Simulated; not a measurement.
# As, PBE: a self-consistent calculation at fixed positions

Program: an electronic-structure code (development build), plane waves with its own PAW datasets. The system is an isolated atom, molecule or cluster in a periodic box.

## Input

Lengths are in Å, energies in eV and positions fractional. Keys for the starting density, mixing and convergence are left out.

```yaml
crystal:
  lattice:
    - [9.133589, 0.0, 0.0]
    - [0.0, 8.558498, 0.0]
    - [0.0, 0.0, 6.005926]
  atoms:
    - { symbol: As, position: [0.647764, 0.23053, 0.655398] }
kpoints:
  mp_grid: { grid: [1, 1, 1], shift: [0.0, 0.0, 0.0] }
magnetization:
  spin_polarized: false
scf:
  occupations: { method: fermi_dirac }
  lower_state_search: "off"
hamiltonian:
  pseudopotentials: { kind: paw }
  xc: pbe
basis:
  ecutwfc: 420
```

## Result

- Free energy: -4851.8189 eV per cell, -4851.8189 eV per atom (its zero depends on the PAW datasets)
- Energy extrapolated to zero smearing: -4851.6120 eV per cell
- Valence electrons: 15
- k-points at the start of the run: 1
- Spin: not polarised

Electrons near each atom are the smooth valence density's integral over a sphere (radii in Å: As 1.40). The spheres may overlap, only waves up to 11 Å⁻¹ are summed, and the values aren't ionic charges.

| Atom | Electrons |
|---|---|
| As 1 | 13.44 |

Long-wave Fourier components of the smooth valence density, as its integral over the cell times exp(-iG·r), in electrons:

| h k l | d, Å | Re | Im |
|---|---|---|---|
| 1 0 0 | 9.134 | -8.49 | 11.3 |
| 0 1 0 | 8.559 | 1.72 | -14.0 |
| 1 1 0 | 6.245 | 9.62 | 9.23 |
| 1 -1 0 | 6.245 | -11.6 | -6.63 |
| 0 0 1 | 6.006 | -7.45 | 11.0 |
| 1 0 1 | 5.018 | -4.15 | -12.0 |
| 1 0 -1 | 5.018 | 12.6 | 0.61 |
| 0 1 1 | 4.916 | 9.48 | 8.26 |
| 0 1 -1 | 4.916 | -11.2 | 5.72 |
| 2 0 0 | 4.567 | -3.44 | -11.7 |
| 1 1 1 | 4.329 | -11.7 | 2.52 |
| 1 1 -1 | 4.329 | 2.04 | -11.8 |
| 1 -1 1 | 4.329 | 10.8 | -5.30 |
| 1 -1 -1 | 4.329 | 0.89 | 12.0 |

This state isn't known to be the ground state.
